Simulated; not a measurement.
# Pb2Os4Zr2S8, a composed functional: a self-consistent calculation at fixed positions

Program: an electronic-structure code (development build), plane waves with its own PAW datasets. The cell is a known structure type with other elements put in, at an estimated volume. It was generated, and needn't be a real material.

## Input

Lengths are in Å, energies in eV and positions fractional. Keys for the starting density, mixing and convergence are left out.

```yaml
crystal:
  lattice:
    - [0.0, 7.834777, 0.0]
    - [7.370737, -3.917388, 0.0]
    - [2.106414, 0.0, -6.085353]
  atoms:
    - { symbol: Pb, position: [0.62385, 0.0, 0.75] }
    - { symbol: Pb, position: [0.37615, 0.0, 0.25] }
    - { symbol: Os, position: [0.62381, 0.4984, 0.76771] }
    - { symbol: Os, position: [0.12541, 0.5016, 0.73229] }
    - { symbol: Os, position: [0.37619, 0.5016, 0.23229] }
    - { symbol: Os, position: [0.87459, 0.4984, 0.26771] }
    - { symbol: Zr, position: [0.1226, 0.0, 0.75] }
    - { symbol: Zr, position: [0.8774, 0.0, 0.25] }
    - { symbol: S, position: [0.2008, 0.1932, 0.9984] }
    - { symbol: S, position: [0.0076, 0.8068, 0.5016] }
    - { symbol: S, position: [0.7992, 0.8068, 0.0016] }
    - { symbol: S, position: [0.9924, 0.1932, 0.4984] }
    - { symbol: S, position: [0.4457, 0.2132, 0.5359] }
    - { symbol: S, position: [0.2325, 0.7868, 0.9641] }
    - { symbol: S, position: [0.5543, 0.7868, 0.4641] }
    - { symbol: S, position: [0.7675, 0.2132, 0.0359] }
kpoints:
  mp_grid: { grid: [3, 3, 3], shift: [0.0, 0.5, 0.0] }
magnetization:
  spin_polarized: false
scf:
  occupations: { method: fermi_dirac }
  lower_state_search: "off"
hamiltonian:
  pseudopotentials: { kind: paw }
  xc: { exchange: rpw86, correlation: vwn5 }
basis:
  ecutwfc: 420
```

## Result

- Free energy: -86367.8335 eV per cell, -5397.9896 eV per atom (its zero depends on the PAW datasets)
- Energy extrapolated to zero smearing: -86367.3195 eV per cell
- Valence electrons: 164
- k-points at the start of the run: 10
- Spin: not polarised

Electrons near each atom are the smooth valence density's integral over a sphere (radii in Å: Pb 1.40, Os 1.40, Zr 1.40, S 1.32). The spheres may overlap, only waves up to 11 Å⁻¹ are summed, and the values aren't ionic charges.

| Atom | Electrons |
|---|---|
| Pb 1 | 12.00 |
| Pb 2 | 12.00 |
| Os 3 | 14.21 |
| Os 4 | 14.21 |
| Os 5 | 14.21 |
| Os 6 | 14.21 |
| Zr 7 | 10.31 |
| Zr 8 | 10.31 |
| S 9 | 5.51 |
| S 10 | 5.51 |
| S 11 | 5.51 |
| S 12 | 5.51 |
| S 13 | 5.43 |
| S 14 | 5.43 |
| S 15 | 5.43 |
| S 16 | 5.43 |

Long-wave Fourier components of the smooth valence density, as its integral over the cell times exp(-iG·r), in electrons:

| h k l | d, Å | Re | Im |
|---|---|---|---|
| 0 1 0 | 6.965 | -0.43 | 0.00 |
| 1 -1 0 | 6.829 | 2.07 | 0.00 |
| 1 0 0 | 6.829 | 2.07 | 0.00 |
| 1 -1 -1 | 4.955 | 0.78 | 0.00 |
| 1 0 1 | 4.955 | -0.78 | 0.00 |
| 1 -1 1 | 4.220 | 1.18 | 0.00 |
| 1 0 -1 | 4.220 | -1.18 | 0.00 |
| 1 -2 0 | 3.995 | -1.39 | 0.00 |
| 1 1 0 | 3.995 | -1.39 | 0.00 |
| 2 -1 0 | 3.917 | -2.24 | 0.00 |
| 1 -2 -1 | 3.877 | -1.77 | 0.00 |
| 1 1 1 | 3.877 | 1.77 | 0.00 |
| 0 2 0 | 3.483 | 50.7 | 0.00 |
| 2 -2 0 | 3.414 | 0.76 | 0.00 |

This state isn't known to be the ground state.
